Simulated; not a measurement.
# PrTe, r2SCAN: a self-consistent calculation at fixed positions

Program: an electronic-structure code (development build), plane waves with its own PAW datasets. The cell is a crystal's, with a point defect. It was generated, and needn't be a real material.

## Input

Lengths are in Å, energies in eV and positions fractional. Keys for the starting density, mixing and convergence are left out.

```yaml
crystal:
  lattice:
    - [-0.129838, 3.045413, 3.037239]
    - [2.954149, -0.048858, 2.956259]
    - [3.065731, 3.076015, -0.16044]
  atoms:
    - { symbol: Pr, position: [0.003782, 0.96825, 0.005256] }
    - { symbol: Te, position: [0.50977, 0.526097, 0.49872] }
kpoints:
  mp_grid: { grid: [5, 5, 5], shift: [0.0, 0.5, 0.5] }
magnetization:
  spin_polarized: false
scf:
  occupations: { method: gaussian, width: 0.0403 }
  lower_state_search: standard
hamiltonian:
  pseudopotentials: { kind: paw }
  xc: r2scan
basis:
  ecutwfc: 500
```

## Result

- Free energy: -13945.1004 eV per cell, -6972.5502 eV per atom (its zero depends on the PAW datasets)
- Energy extrapolated to zero smearing: -13945.0929 eV per cell
- Valence electrons: 29
- k-points at the start of the run: 63
- Spin: not polarised

Electrons near each atom are the smooth valence density's integral over a sphere (radii in Å: Pr 1.40, Te 1.40). The spheres may overlap, only waves up to 11 Å⁻¹ are summed, and the values aren't ionic charges.

| Atom | Electrons |
|---|---|
| Pr 1 | 10.50 |
| Te 2 | 14.38 |

Long-wave Fourier components of the smooth valence density, as the integral over the cell of the density times exp(-iG·r), in electrons:

| h k l | d, Å | Re | Im |
|---|---|---|---|
| 0 0 1 | 3.670 | -3.88 | -0.33 |
| 1 0 0 | 3.623 | -3.87 | 0.50 |
| 0 1 0 | 3.497 | -3.87 | 3.11 |
| 1 1 1 | 3.423 | -3.69 | 3.23 |
| 1 0 1 | 3.084 | 15.4 | -0.85 |
| 1 1 0 | 3.069 | 15.0 | -1.13 |
| 0 1 1 | 3.068 | 15.2 | -0.53 |
| 1 0 -1 | 2.260 | 10.3 | -0.45 |
| 0 1 -1 | 2.205 | 9.76 | -0.43 |
| 1 -1 0 | 2.183 | 9.71 | -0.01 |
| 1 1 2 | 2.167 | 9.52 | -1.04 |
| 2 1 1 | 2.148 | 9.28 | -1.45 |
| 1 2 1 | 2.089 | 8.49 | -1.42 |
| 1 1 -1 | 1.905 | -3.32 | 1.68 |

This state isn't known to be the ground state. Spin polarisation was switched off, and a magnetic state may lie much lower.
